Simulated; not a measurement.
# Ga4O8Fe2, PBE +U: a self-consistent calculation at fixed positions

Program: an electronic-structure code (development build), plane waves with its own PAW datasets. The cell is a known structure type with other elements put in, at an estimated volume. It was generated, and needn't be a real material.

## Input

Lengths are in Å, energies in eV and positions fractional. Keys for the starting density, mixing and convergence are left out.

```yaml
crystal:
  lattice:
    - [0.0, 4.15362386, 4.15362386]
    - [4.15362386, 0.0, 4.15362386]
    - [4.15362386, 4.15362386, 0.0]
  atoms:
    - { symbol: Ga, position: [0.625, 0.625, 0.625] }
    - { symbol: Ga, position: [0.125, 0.625, 0.625] }
    - { symbol: Ga, position: [0.625, 0.625, 0.125] }
    - { symbol: Ga, position: [0.625, 0.125, 0.625] }
    - { symbol: O, position: [0.361, 0.361, 0.361] }
    - { symbol: O, position: [0.333, 0.889, 0.889] }
    - { symbol: O, position: [0.361, 0.361, 0.917] }
    - { symbol: O, position: [0.889, 0.333, 0.889] }
    - { symbol: O, position: [0.917, 0.361, 0.361] }
    - { symbol: O, position: [0.889, 0.889, 0.889] }
    - { symbol: O, position: [0.361, 0.917, 0.361] }
    - { symbol: O, position: [0.889, 0.889, 0.333] }
    - { symbol: Fe, position: [0.0, 0.0, 0.0], spin: 4.0 }
    - { symbol: Fe, position: [0.25, 0.25, 0.25], spin: 4.0 }
kpoints:
  mp_grid: { grid: [4, 4, 4], shift: [0.0, 0.0, 0.0] }
magnetization:
  spin_polarized: true
scf:
  occupations: { method: methfessel_paxton, width: 0.2071 }
  lower_state_search: "off"
hamiltonian:
  pseudopotentials: { kind: paw }
  xc: pbe
  hubbard: { projectors: atomic, sites: [{ species: Fe, l: d, u_eff: 5.46 }] }
basis:
  ecutwfc: 420
```

## Result

- Free energy: -28613.5267 eV per cell, -2043.8233 eV per atom (its zero depends on the PAW datasets)
- Energy extrapolated to zero smearing: -28613.5274 eV per cell
- Valence electrons: 132
- k-points at the start of the run: 8
- Spin: collinear
- Total spin moment of the cell: about 8.3 μB

Electrons near each atom are the smooth valence density's integral over a sphere (radii in Å: Ga 1.40, O 0.95, Fe 1.40). The spheres may overlap, only waves up to 11 Å⁻¹ are summed, and the values aren't ionic charges. The spin moments are the program's own, from other spheres that don't overlap.

| Atom | Electrons | Spin moment, μB |
|---|---|---|
| Ga 1 | 12.07 | 0.03 |
| Ga 2 | 12.07 | 0.03 |
| Ga 3 | 12.07 | 0.03 |
| Ga 4 | 12.07 | 0.03 |
| O 5 | 5.86 | 0.08 |
| O 6 | 5.86 | 0.08 |
| O 7 | 5.86 | 0.08 |
| O 8 | 5.86 | 0.08 |
| O 9 | 5.86 | 0.08 |
| O 10 | 5.86 | 0.08 |
| O 11 | 5.86 | 0.08 |
| O 12 | 5.86 | 0.08 |
| Fe 13 | 19.85 | 2.76 |
| Fe 14 | 19.85 | 2.76 |

Long-wave Fourier components of the smooth valence density, as its integral over the cell times exp(-iG·r), in electrons:

| h k l | d, Å | Re | Im |
|---|---|---|---|
| 0 0 1 | 4.796 | 2.21 | -2.21 |
| 0 1 0 | 4.796 | 2.21 | -2.21 |
| 1 0 0 | 4.796 | 2.21 | -2.21 |
| 1 1 1 | 4.796 | 2.21 | 2.21 |
| 0 1 -1 | 2.937 | 23.3 | 0.00 |
| 1 0 -1 | 2.937 | 23.3 | 0.00 |
| 1 1 2 | 2.937 | 23.3 | 0.00 |
| 1 -1 0 | 2.937 | 23.3 | 0.00 |
| 1 2 1 | 2.937 | 23.3 | 0.00 |
| 2 1 1 | 2.937 | 23.3 | 0.00 |
| 0 1 2 | 2.505 | 22.6 | 22.6 |
| 0 2 1 | 2.505 | 22.6 | 22.6 |
| 1 0 2 | 2.505 | 22.6 | 22.6 |
| 1 1 -1 | 2.505 | 22.6 | -22.6 |

This state isn't known to be the ground state.
